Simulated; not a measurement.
# F4V2, B3LYP: a self-consistent calculation at fixed positions

Program: an electronic-structure code (development build), plane waves with its own PAW datasets. The cell is strained, with displaced atoms. It was generated, and needn't be a real material.

## Input

Lengths are in Å, energies in eV and positions fractional. Keys for the starting density, mixing and convergence are left out.

```yaml
crystal:
  lattice:
    - [4.912454, 0.051715, 0.077707]
    - [0.051715, 4.980556, 0.002726]
    - [0.052338, 0.001836, 3.175478]
  atoms:
    - { symbol: F, position: [0.30437, 0.309112, 0.000711] }
    - { symbol: F, position: [0.198148, 0.802079, 0.475797] }
    - { symbol: F, position: [0.694082, 0.699622, 0.997168] }
    - { symbol: F, position: [0.8152, 0.199885, 0.502369] }
    - { symbol: V, position: [0.994827, 0.003591, 0.003205], spin: 2.0 }
    - { symbol: V, position: [0.502992, 0.497862, 0.515265], spin: -2.0 }
kpoints:
  mp_grid: { grid: [4, 4, 6], shift: [0, 0, 0] }
magnetization:
  spin_polarized: true
scf:
  occupations: { method: fermi_dirac }
hamiltonian:
  pseudopotentials: { kind: paw }
  xc: b3lyp
basis:
  ecutwfc: 420
```

## Result

- Free energy: -9085.7772 eV per cell, -1514.2962 eV per atom (its zero depends on the PAW datasets)
- Energy extrapolated to zero smearing: -9085.7772 eV per cell
- Valence electrons: 54
- k-points at the start of the run: 52
- Spin: collinear
- Total spin moment of the cell: about 0.0 μB

Electrons near each atom are the smooth valence density's integral over a sphere (radii in Å: F 0.96, V 1.40). The spheres may overlap, only waves up to 11 Å⁻¹ are summed, and the values aren't ionic charges. The spin moments are the program's own, from other spheres that don't overlap.

| Atom | Electrons | Spin moment, μB |
|---|---|---|
| F 1 | 6.77 | -0.02 |
| F 2 | 6.77 | 0.01 |
| F 3 | 6.77 | -0.01 |
| F 4 | 6.79 | 0.02 |
| V 5 | 12.13 | 2.24 |
| V 6 | 12.14 | -2.25 |

Long-wave Fourier components of the smooth valence density, as its integral over the cell times exp(-iG·r), in electrons:

| h k l | d, Å | Re | Im |
|---|---|---|---|
| 0 1 0 | 4.980 | -0.29 | -0.27 |
| 1 0 0 | 4.910 | 0.24 | 0.31 |
| 1 1 0 | 3.533 | 21.1 | -0.32 |
| 1 -1 0 | 3.460 | 20.8 | 0.91 |
| 0 0 1 | 3.174 | 0.11 | -0.05 |
| 1 0 1 | 2.706 | 7.39 | -0.96 |
| 0 1 1 | 2.678 | 9.45 | -1.05 |
| 0 1 -1 | 2.676 | 8.01 | 1.25 |
| 1 0 -1 | 2.627 | 9.03 | 1.32 |
| 0 2 0 | 2.490 | -0.76 | 0.38 |
| 2 0 0 | 2.455 | -0.15 | 0.74 |
| 1 1 1 | 2.390 | -16.6 | 0.56 |
| 1 -1 1 | 2.366 | 16.2 | 1.75 |
| 1 1 -1 | 2.334 | -16.5 | 0.89 |

This state isn't known to be the ground state. A hybrid can settle in a wrong state on a partly filled d or f shell, so these values are doubtful.
